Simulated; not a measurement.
# B2GdCo2, PBE: a self-consistent calculation at fixed positions

Program: an electronic-structure code (development build), plane waves with its own PAW datasets. The cell is strained, with displaced atoms. It was generated, and needn't be a real material.

## Input

Lengths are in Å, energies in eV and positions fractional. Keys for the starting density, mixing and convergence are left out.

```yaml
crystal:
  lattice:
    - [-0.008605, 3.629912, -0.122479]
    - [3.538036, -0.008605, 0.040825]
    - [1.708981, 1.977864, -4.970468]
  atoms:
    - { symbol: B, position: [0.388032, 0.380186, 0.256383] }
    - { symbol: B, position: [0.600292, 0.647684, 0.751448] }
    - { symbol: Gd, position: [0.025137, 0.009643, 3.0e-05] }
    - { symbol: Co, position: [0.754378, 0.278656, 0.49652] }
    - { symbol: Co, position: [0.257394, 0.721425, 0.494259] }
kpoints:
  mp_grid: { grid: [5, 5, 4], shift: [0.5, 0.5, 0.0] }
magnetization:
  spin_polarized: false
scf:
  occupations: { method: fermi_dirac }
  lower_state_search: "off"
hamiltonian:
  pseudopotentials: { kind: paw }
  xc: pbe
basis:
  ecutwfc: 420
```

## Result

- Free energy: -19890.8542 eV per cell, -3978.1708 eV per atom (its zero depends on the PAW datasets)
- Energy extrapolated to zero smearing: -19890.4215 eV per cell
- Valence electrons: 58
- k-points at the start of the run: 51
- Spin: not polarised

Electrons near each atom are the smooth valence density's integral over a sphere (radii in Å: B 1.15, Gd 1.40, Co 1.39). The spheres may overlap, only waves up to 11 Å⁻¹ are summed, and the values aren't ionic charges.

| Atom | Electrons |
|---|---|
| B 1 | 2.79 |
| B 2 | 2.70 |
| Gd 3 | 15.92 |
| Co 4 | 17.07 |
| Co 5 | 17.09 |

Long-wave Fourier components of the smooth valence density, as its integral over the cell times exp(-iG·r), in electrons:

| h k l | d, Å | Re | Im |
|---|---|---|---|
| 0 0 1 | 4.920 | -15.9 | -0.88 |
| 1 0 1 | 3.477 | 9.70 | -1.91 |
| 0 1 0 | 3.353 | 4.58 | -0.50 |
| 1 0 0 | 3.328 | 8.54 | -1.91 |
| 0 1 1 | 3.305 | 14.0 | -0.28 |
| 1 -1 0 | 2.536 | -11.6 | 0.23 |
| 1 1 1 | 2.527 | -11.8 | -1.90 |
| 1 0 2 | 2.518 | 10.5 | -1.42 |
| 0 0 2 | 2.460 | 29.0 | 1.41 |
| 0 1 -1 | 2.433 | 13.7 | -0.71 |
| 0 1 2 | 2.378 | 5.19 | -0.93 |
| 1 0 -1 | 2.354 | 9.47 | -1.25 |
| 1 -1 1 | 2.315 | 28.8 | -0.99 |
| 1 1 2 | 2.276 | 28.3 | -1.25 |

This state isn't known to be the ground state.
